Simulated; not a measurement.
# BaF2O2, a composed functional: a self-consistent calculation at fixed positions

Program: an electronic-structure code (development build), plane waves with its own PAW datasets. The system is an isolated atom, molecule or cluster in a periodic box.

## Input

Lengths are in Å, energies in eV and positions fractional. Keys for the starting density, mixing and convergence are left out.

```yaml
crystal:
  lattice:
    - [13.307693, 0.0, 0.0]
    - [0.0, 14.46336, 0.0]
    - [0.0, 0.0, 14.390747]
  atoms:
    - { symbol: Ba, position: [0.49851236, 0.501072987, 0.490949877] }
    - { symbol: F, position: [0.605518668, 0.519795821, 0.646797341] }
    - { symbol: F, position: [0.381948239, 0.351429402, 0.496266146] }
    - { symbol: O, position: [0.618051761, 0.489080987, 0.353202659] }
    - { symbol: O, position: [0.387938367, 0.648570598, 0.472857577] }
kpoints:
  mp_grid: { grid: [1, 1, 1], shift: [0.0, 0.0, 0.0] }
magnetization:
  spin_polarized: false
scf:
  occupations: { method: gaussian, width: 0.042 }
  lower_state_search: "off"
hamiltonian:
  pseudopotentials: { kind: paw }
  xc: { exchange: r2scan, correlation: pbesol }
basis:
  ecutwfc: 500
```

## Result

- Free energy: -8724.0828 eV per cell, -1744.8166 eV per atom (its zero depends on the PAW datasets)
- Energy extrapolated to zero smearing: -8724.0474 eV per cell
- Valence electrons: 36
- k-points at the start of the run: 1
- Spin: not polarised

Electrons near each atom are the smooth valence density's integral over a sphere (radii in Å: Ba 1.40, F 0.96, O 0.95). The spheres may overlap, only waves up to 11 Å⁻¹ are summed, and the values aren't ionic charges.

| Atom | Electrons |
|---|---|
| Ba 1 | 7.29 |
| F 2 | 6.54 |
| F 3 | 6.54 |
| O 4 | 5.21 |
| O 5 | 5.20 |

Long-wave Fourier components of the smooth valence density, as its integral over the cell times exp(-iG·r), in electrons:

| h k l | d, Å | Re | Im |
|---|---|---|---|
| 0 1 0 | 14.463 | -29.7 | -0.39 |
| 0 0 1 | 14.391 | -29.8 | -0.77 |
| 1 0 0 | 13.308 | -28.6 | -0.34 |
| 0 1 1 | 10.201 | 23.4 | 0.94 |
| 0 1 -1 | 10.201 | 24.2 | 0.37 |
| 1 1 0 | 9.793 | 22.9 | -3.05 |
| 1 -1 0 | 9.793 | 24.9 | -3.28 |
| 1 0 1 | 9.770 | 22.8 | 4.02 |
| 1 0 -1 | 9.770 | 24.9 | 3.24 |
| 1 1 1 | 8.096 | -17.4 | -1.58 |
| 1 1 -1 | 8.096 | -19.4 | 0.64 |
| 1 -1 1 | 8.096 | -19.9 | 1.24 |
| 1 -1 -1 | 8.096 | -20.8 | -0.86 |
| 0 2 0 | 7.232 | 16.3 | 0.08 |

This state isn't known to be the ground state.
